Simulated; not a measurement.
# W2BiSiO8, r2SCAN: a self-consistent calculation at fixed positions

Program: an electronic-structure code (development build), plane waves with its own PAW datasets. The cell is a known structure type with other elements put in, at an estimated volume, with no exact symmetry. It was generated, and needn't be a real material.

## Input

Lengths are in Å, energies in eV and positions fractional. Keys for the starting density, mixing and convergence are left out.

```yaml
crystal:
  lattice:
    - [6.207776, 0.0, 0.0]
    - [-2.154857, 5.831579, 0.0]
    - [-0.166059, -2.144258, 4.64227]
  atoms:
    - { symbol: W, position: [0.0449, 0.6198, 0.3987] }
    - { symbol: W, position: [0.3816, 0.5812, 0.8943] }
    - { symbol: Bi, position: [0.7119, 0.0995, 0.6489] }
    - { symbol: Si, position: [0.2125, 0.1007, 0.1463] }
    - { symbol: O, position: [0.167, 0.794, 0.186] }
    - { symbol: O, position: [0.943, 0.847, 0.621] }
    - { symbol: O, position: [0.796, 0.367, 0.119] }
    - { symbol: O, position: [0.204, 0.392, 0.102] }
    - { symbol: O, position: [0.497, 0.365, 0.647] }
    - { symbol: O, position: [0.66, 0.815, 0.096] }
    - { symbol: O, position: [0.047, 0.411, 0.617] }
    - { symbol: O, position: [0.371, 0.792, 0.685] }
kpoints:
  mp_grid: { grid: [3, 4, 4], shift: [0.0, 0.0, 0.0] }
magnetization:
  spin_polarized: false
scf:
  occupations: { method: tetrahedron }
  lower_state_search: "off"
hamiltonian:
  pseudopotentials: { kind: paw }
  xc: r2scan
basis:
  ecutwfc: 500
```

## Result

- Free energy: -38392.3147 eV per cell, -3199.3596 eV per atom (its zero depends on the PAW datasets)
- Valence electrons: 95
- k-points at the start of the run: 26
- Spin: not polarised

Electrons near each atom are the smooth valence density's integral over a sphere (radii in Å: W 1.40, Bi 1.40, Si 1.40, O 0.95). The spheres may overlap, only waves up to 11 Å⁻¹ are summed, and the values aren't ionic charges.

| Atom | Electrons |
|---|---|
| W 1 | 13.61 |
| W 2 | 13.29 |
| Bi 3 | 12.49 |
| Si 4 | 3.14 |
| O 5 | 5.87 |
| O 6 | 5.77 |
| O 7 | 5.75 |
| O 8 | 5.82 |
| O 9 | 5.71 |
| O 10 | 5.73 |
| O 11 | 5.75 |
| O 12 | 5.76 |

Long-wave Fourier components of the smooth valence density, as its integral over the cell times exp(-iG·r), in electrons:

| h k l | d, Å | Re | Im |
|---|---|---|---|
| 1 0 0 | 5.717 | 4.38 | -5.44 |
| 0 1 0 | 5.294 | -14.0 | 10.0 |
| 1 -1 0 | 4.963 | -16.6 | 13.8 |
| 0 0 1 | 4.642 | -3.77 | 8.91 |
| 0 1 -1 | 4.566 | -11.3 | -3.43 |
| 1 0 -1 | 3.994 | -7.75 | 8.30 |
| 1 -1 1 | 3.858 | -1.00 | 12.7 |
| 1 1 -1 | 3.335 | 9.73 | -25.1 |
| 1 0 1 | 3.309 | -14.5 | -18.4 |
| 1 1 0 | 3.298 | 6.89 | 17.2 |
| 2 -1 0 | 3.061 | -8.17 | -11.9 |
| 1 -1 -1 | 3.060 | 19.9 | 6.43 |
| 1 -2 1 | 2.956 | 10.2 | -16.9 |
| 0 1 1 | 2.933 | -0.76 | 4.57 |

This state isn't known to be the ground state.
